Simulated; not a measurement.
# V2Si2Pr, r2SCAN: a self-consistent calculation at fixed positions

Program: an electronic-structure code (development build), plane waves with its own PAW datasets. The cell is a known structure type with other elements put in, at an estimated volume. It was generated, and needn't be a real material.

## Input

Lengths are in Å, energies in eV and positions fractional. Keys for the starting density, mixing and convergence are left out.

```yaml
crystal:
  lattice:
    - [0.0, 4.16729155, 0.0]
    - [4.16729155, 0.0, 0.0]
    - [2.08364577, 2.08364577, -4.84269233]
  atoms:
    - { symbol: V, position: [0.75, 0.25, 0.5] }
    - { symbol: V, position: [0.25, 0.75, 0.5] }
    - { symbol: Si, position: [0.375, 0.375, 0.25] }
    - { symbol: Si, position: [0.625, 0.625, 0.75] }
    - { symbol: Pr, position: [0.0, 0.0, 0.0] }
kpoints:
  mp_grid: { grid: [5, 5, 4], shift: [0.5, 0.5, 0.5] }
magnetization:
  spin_polarized: false
scf:
  occupations: { method: fermi_dirac }
  lower_state_search: standard
hamiltonian:
  pseudopotentials: { kind: paw }
  xc: r2scan
basis:
  ecutwfc: 500
```

## Result

- Free energy: -14061.8206 eV per cell, -2812.3641 eV per atom (its zero depends on the PAW datasets)
- Energy extrapolated to zero smearing: -14061.6115 eV per cell
- Valence electrons: 47
- k-points at the start of the run: 30
- Spin: not polarised

Electrons near each atom are the smooth valence density's integral over a sphere (radii in Å: V 1.40, Si 1.40, Pr 1.40). The spheres may overlap, only waves up to 11 Å⁻¹ are summed, and the values aren't ionic charges.

| Atom | Electrons |
|---|---|
| V 1 | 12.45 |
| V 2 | 12.45 |
| Si 3 | 3.86 |
| Si 4 | 3.86 |
| Pr 5 | 10.43 |

Long-wave Fourier components of the smooth valence density, as its integral over the cell times exp(-iG·r), in electrons:

| h k l | d, Å | Re | Im |
|---|---|---|---|
| 0 0 1 | 4.843 | -12.5 | 0.00 |
| 0 1 1 | 3.828 | 4.79 | 0.00 |
| 1 0 1 | 3.828 | 4.79 | 0.00 |
| 0 1 0 | 3.828 | 4.79 | 0.00 |
| 1 0 0 | 3.828 | 4.79 | 0.00 |
| 1 1 1 | 2.947 | -8.96 | 0.00 |
| 1 -1 0 | 2.947 | -8.96 | 0.00 |
| 0 1 2 | 2.552 | 5.16 | 0.00 |
| 1 0 2 | 2.552 | 5.16 | 0.00 |
| 0 1 -1 | 2.552 | 5.16 | 0.00 |
| 1 0 -1 | 2.552 | 5.16 | 0.00 |
| 1 1 2 | 2.517 | 18.4 | 0.00 |
| 1 1 0 | 2.517 | 18.4 | 0.00 |
| 1 -1 1 | 2.517 | 18.4 | 0.00 |

This state isn't known to be the ground state.
